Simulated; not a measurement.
# Re2P8O4Li2, r2SCAN: a self-consistent calculation at fixed positions

Program: an electronic-structure code (development build), plane waves with its own PAW datasets. The cell is a known structure type with other elements put in, at an estimated volume. It was generated, and needn't be a real material.

## Input

Lengths are in Å, energies in eV and positions fractional. Keys for the starting density, mixing and convergence are left out.

```yaml
crystal:
  lattice:
    - [5.24824498, 0.0, 0.0]
    - [0.0, 5.24824498, 0.0]
    - [0.0, 0.0, 9.85919567]
  atoms:
    - { symbol: Re, position: [0.0, 0.5, 0.77478] }
    - { symbol: Re, position: [0.5, 0.0, 0.22522] }
    - { symbol: P, position: [0.2239, 0.2761, 0.2565] }
    - { symbol: P, position: [0.2761, 0.7761, 0.7435] }
    - { symbol: P, position: [0.7761, 0.7239, 0.2565] }
    - { symbol: P, position: [0.7239, 0.2239, 0.7435] }
    - { symbol: P, position: [0.1851, 0.3149, 0.5975] }
    - { symbol: P, position: [0.3149, 0.8149, 0.4025] }
    - { symbol: P, position: [0.8149, 0.6851, 0.5975] }
    - { symbol: P, position: [0.6851, 0.1851, 0.4025] }
    - { symbol: O, position: [0.1926, 0.3074, 0.896] }
    - { symbol: O, position: [0.3074, 0.8074, 0.104] }
    - { symbol: O, position: [0.8074, 0.6926, 0.896] }
    - { symbol: O, position: [0.6926, 0.1926, 0.104] }
    - { symbol: Li, position: [0.0, 0.5, 0.4148] }
    - { symbol: Li, position: [0.5, 0.0, 0.5852] }
kpoints:
  mp_grid: { grid: [4, 4, 2], shift: [0.0, 0.0, 0.0] }
magnetization:
  spin_polarized: false
scf:
  occupations: { method: gaussian, width: 0.0218 }
  lower_state_search: "off"
hamiltonian:
  pseudopotentials: { kind: paw }
  xc: r2scan
basis:
  ecutwfc: 500
```

## Result

- Free energy: -30498.7234 eV per cell, -1906.1702 eV per atom (its zero depends on the PAW datasets)
- Energy extrapolated to zero smearing: -30498.7206 eV per cell
- Valence electrons: 100
- k-points at the start of the run: 12
- Spin: not polarised

Electrons near each atom are the smooth valence density's integral over a sphere (radii in Å: Re 1.40, P 1.39, O 0.95, Li 1.40). The spheres may overlap, only waves up to 11 Å⁻¹ are summed, and the values aren't ionic charges.

| Atom | Electrons |
|---|---|
| Re 1 | 15.18 |
| Re 2 | 15.18 |
| P 3 | 4.65 |
| P 4 | 4.65 |
| P 5 | 4.65 |
| P 6 | 4.65 |
| P 7 | 4.54 |
| P 8 | 4.54 |
| P 9 | 4.54 |
| P 10 | 4.54 |
| O 11 | 5.53 |
| O 12 | 5.53 |
| O 13 | 5.53 |
| O 14 | 5.53 |
| Li 15 | 3.86 |
| Li 16 | 3.86 |

Long-wave Fourier components of the smooth valence density, as its integral over the cell times exp(-iG·r), in electrons:

| h k l | d, Å | Re | Im |
|---|---|---|---|
| 0 0 1 | 9.859 | 2.77 | 0.00 |
| 0 0 2 | 4.930 | -22.7 | 0.00 |
| 0 1 1 | 4.633 | 0.00 | -25.3 |
| 0 1 -1 | 4.633 | 0.00 | 25.3 |
| 1 0 1 | 4.633 | 0.00 | 25.3 |
| 1 0 -1 | 4.633 | 0.00 | -25.3 |
| 1 1 0 | 3.711 | -28.4 | 0.00 |
| 1 -1 0 | 3.711 | -28.4 | 0.00 |
| 0 1 2 | 3.593 | 0.00 | -12.7 |
| 0 1 -2 | 3.593 | 0.00 | 12.7 |
| 1 0 2 | 3.593 | 0.00 | 12.7 |
| 1 0 -2 | 3.593 | 0.00 | -12.7 |
| 1 1 1 | 3.473 | 0.21 | -5.88 |
| 1 1 -1 | 3.473 | 0.21 | 5.88 |

This state isn't known to be the ground state.
